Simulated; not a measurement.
# Nd2As4, PBE: a self-consistent calculation at fixed positions

Program: an electronic-structure code (development build), plane waves with its own PAW datasets. The cell is a known structure type with other elements put in, then strained and with its atoms displaced. It was generated, and needn't be a real material.

## Input

Lengths are in Å, energies in eV and positions fractional. Keys for the starting density, mixing and convergence are left out.

```yaml
crystal:
  lattice:
    - [4.038109, -0.109674, 0.022388]
    - [-0.109674, 4.112572, -0.030857]
    - [0.046354, -0.063889, 8.211125]
  atoms:
    - { symbol: Nd, position: [0.008124, 0.506094, 0.289791] }
    - { symbol: Nd, position: [0.486129, 0.022481, 0.708928] }
    - { symbol: As, position: [0.985175, 0.00272, 0.987741] }
    - { symbol: As, position: [0.481048, 0.520505, 0.002043] }
    - { symbol: As, position: [0.01554, 0.470659, 0.647519] }
    - { symbol: As, position: [0.482629, 0.011729, 0.344173] }
kpoints:
  mp_grid: { grid: [5, 5, 3], shift: [0.0, 0.0, 0.0] }
magnetization:
  spin_polarized: false
scf:
  occupations: { method: fermi_dirac }
  lower_state_search: "off"
hamiltonian:
  pseudopotentials: { kind: paw }
  xc: pbe
basis:
  ecutwfc: 420
```

## Result

- Free energy: -34089.0496 eV per cell, -5681.5083 eV per atom (its zero depends on the PAW datasets)
- Energy extrapolated to zero smearing: -34088.5852 eV per cell
- Valence electrons: 88
- k-points at the start of the run: 38
- Spin: not polarised

Electrons near each atom are the smooth valence density's integral over a sphere (radii in Å: Nd 1.40, As 1.40). The spheres may overlap, only waves up to 11 Å⁻¹ are summed, and the values aren't ionic charges.

| Atom | Electrons |
|---|---|
| Nd 1 | 11.59 |
| Nd 2 | 11.61 |
| As 3 | 13.89 |
| As 4 | 13.88 |
| As 5 | 14.12 |
| As 6 | 14.10 |

Long-wave Fourier components of the smooth valence density, as its integral over the cell times exp(-iG·r), in electrons:

| h k l | d, Å | Re | Im |
|---|---|---|---|
| 0 0 1 | 8.210 | 5.51 | 0.45 |
| 0 1 0 | 4.108 | 0.19 | -2.71 |
| 0 0 2 | 4.105 | -0.03 | 0.98 |
| 1 0 0 | 4.034 | 0.06 | -4.01 |
| 0 1 -1 | 3.696 | -2.04 | 4.79 |
| 0 1 1 | 3.652 | 2.83 | 1.53 |
| 1 0 1 | 3.635 | -0.40 | 5.08 |
| 1 0 -1 | 3.605 | -0.46 | -2.44 |
| 1 -1 0 | 2.958 | -12.5 | 3.13 |
| 0 1 -2 | 2.925 | 0.64 | -11.8 |
| 1 0 2 | 2.892 | 0.59 | -9.53 |
| 0 1 2 | 2.882 | -2.51 | 16.6 |
| 1 0 -2 | 2.862 | 1.03 | 11.8 |
| 1 1 0 | 2.804 | -11.7 | 0.31 |

This state isn't known to be the ground state.
